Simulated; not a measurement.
# Re2F6NaMo, a composed functional: a self-consistent calculation at fixed positions

Program: an electronic-structure code (development build), plane waves with its own PAW datasets. The cell is a known structure type with other elements put in, at an estimated volume. It was generated, and needn't be a real material.

## Input

Lengths are in Å, energies in eV and positions fractional. Keys for the starting density, mixing and convergence are left out.

```yaml
crystal:
  lattice:
    - [0.0, 3.983666, 3.983666]
    - [3.983666, 0.0, 3.983666]
    - [3.983666, 3.983666, 0.0]
  atoms:
    - { symbol: Re, position: [0.25, 0.25, 0.25] }
    - { symbol: Re, position: [0.75, 0.75, 0.75] }
    - { symbol: F, position: [0.765, 0.235, 0.235] }
    - { symbol: F, position: [0.235, 0.765, 0.235] }
    - { symbol: F, position: [0.235, 0.765, 0.765] }
    - { symbol: F, position: [0.765, 0.235, 0.765] }
    - { symbol: F, position: [0.235, 0.235, 0.765] }
    - { symbol: F, position: [0.765, 0.765, 0.235] }
    - { symbol: Na, position: [0.5, 0.5, 0.5] }
    - { symbol: Mo, position: [0.0, 0.0, 0.0] }
kpoints:
  mp_grid: { grid: [2, 2, 2], shift: [0, 0, 0] }
magnetization:
  spin_polarized: false
scf:
  occupations: { method: methfessel_paxton, width: 0.0212 }
hamiltonian:
  pseudopotentials: { kind: paw }
  xc:
    exchange: hjs_pbesol
    correlation: pbesol
    exx: { coeff: 0.25, omega: 0.155 }
total_charge: -1
basis:
  ecutwfc: 420
```

## Result

The hybrid ran on the mesh above. Its free energy and density were then corrected to a 4×4×4 mesh, by adding the change that a PBEsol run showed between the two meshes.

- Free energy: -32722.8486 eV per cell, -3272.2849 eV per atom (its zero depends on the PAW datasets)
- Valence electrons: 96
- k-points at the start of the run: 3
- Spin: not polarised

Electrons near each atom are the smooth valence density's integral over a sphere (radii in Å: Re 1.40, F 0.96, Na 1.40, Mo 1.40). The spheres may overlap, only waves up to 11 Å⁻¹ are summed, and the values aren't ionic charges.

| Atom | Electrons |
|---|---|
| Re 1 | 13.18 |
| Re 2 | 13.18 |
| F 3 | 6.81 |
| F 4 | 6.81 |
| F 5 | 6.81 |
| F 6 | 6.81 |
| F 7 | 6.81 |
| F 8 | 6.81 |
| Na 9 | 8.94 |
| Mo 10 | 14.28 |

Long-wave Fourier components of the smooth valence density, as its integral over the cell times exp(-iG·r), in electrons:

| h k l | d, Å | Re | Im |
|---|---|---|---|
| 0 1 0 | 4.600 | 6.27 | 0.00 |
| 1 0 0 | 4.600 | 6.27 | 0.00 |
| 1 1 1 | 4.600 | 6.27 | 0.00 |
| 0 0 1 | 4.600 | 6.27 | 0.00 |
| 0 1 1 | 3.984 | 8.37 | 0.00 |
| 1 0 1 | 3.984 | 8.37 | 0.00 |
| 1 1 0 | 3.984 | 8.37 | 0.00 |
| 1 2 1 | 2.817 | 18.8 | 0.00 |
| 2 1 1 | 2.817 | 18.8 | 0.00 |
| 0 1 -1 | 2.817 | 18.8 | 0.00 |
| 1 0 -1 | 2.817 | 18.8 | 0.00 |
| 1 1 2 | 2.817 | 18.8 | 0.00 |
| 1 -1 0 | 2.817 | 18.8 | 0.00 |
| 0 2 1 | 2.402 | -0.98 | 0.00 |

This state isn't known to be the ground state.
